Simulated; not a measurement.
# Au2Zn2Te2, PBE: a self-consistent calculation at fixed positions

Program: an electronic-structure code (development build), plane waves with its own PAW datasets. The cell is a known structure type with other elements put in, then strained and with its atoms displaced. It was generated, and needn't be a real material.

## Input

Lengths are in Å, energies in eV and positions fractional. Keys for the starting density, mixing and convergence are left out.

```yaml
crystal:
  lattice:
    - [2.121228, 3.683598, -0.007507]
    - [-2.098632, 3.670552, -0.044463]
    - [0.077509, -0.062929, 8.853308]
  atoms:
    - { symbol: Au, position: [0.323219, 0.339439, 0.252534] }
    - { symbol: Au, position: [0.656606, 0.682772, 0.753024] }
    - { symbol: Zn, position: [0.994508, 0.020938, 0.997459] }
    - { symbol: Zn, position: [0.997654, 0.006653, 0.496855] }
    - { symbol: Te, position: [0.327861, 0.337011, 0.752844] }
    - { symbol: Te, position: [0.664068, 0.670448, 0.251648] }
kpoints:
  mp_grid: { grid: [5, 5, 2], shift: [0.0, 0.5, 0.0] }
magnetization:
  spin_polarized: false
scf:
  occupations: { method: fermi_dirac }
  lower_state_search: "off"
hamiltonian:
  pseudopotentials: { kind: paw }
  xc: pbe
basis:
  ecutwfc: 420
```

## Result

- Free energy: -46893.2996 eV per cell, -7815.5499 eV per atom (its zero depends on the PAW datasets)
- Energy extrapolated to zero smearing: -46893.2525 eV per cell
- Valence electrons: 94
- k-points at the start of the run: 26
- Spin: not polarised

Electrons near each atom are the smooth valence density's integral over a sphere (radii in Å: Au 1.40, Zn 1.40, Te 1.40). The spheres may overlap, only waves up to 11 Å⁻¹ are summed, and the values aren't ionic charges.

| Atom | Electrons |
|---|---|
| Au 1 | 18.23 |
| Au 2 | 18.23 |
| Zn 3 | 10.89 |
| Zn 4 | 10.88 |
| Te 5 | 14.45 |
| Te 6 | 14.46 |

Long-wave Fourier components of the smooth valence density, as its integral over the cell times exp(-iG·r), in electrons:

| h k l | d, Å | Re | Im |
|---|---|---|---|
| 0 0 1 | 8.852 | 0.17 | -0.04 |
| 0 0 2 | 4.426 | -34.3 | 2.44 |
| 1 1 0 | 3.677 | -6.96 | -1.08 |
| 1 0 0 | 3.670 | -5.78 | -0.68 |
| 0 1 0 | 3.650 | -5.23 | -0.44 |
| 1 1 -1 | 3.413 | -4.25 | -0.55 |
| 0 1 -1 | 3.401 | 4.69 | -1.79 |
| 1 0 1 | 3.400 | -4.41 | -0.69 |
| 1 0 -1 | 3.380 | 4.23 | 1.30 |
| 1 1 1 | 3.378 | 4.02 | -0.96 |
| 0 1 1 | 3.348 | -4.86 | 0.48 |
| 0 0 3 | 2.950 | -0.31 | -0.08 |
| 1 1 -2 | 2.848 | 37.1 | -0.98 |
| 0 1 -2 | 2.847 | 35.6 | -2.32 |

This state isn't known to be the ground state.
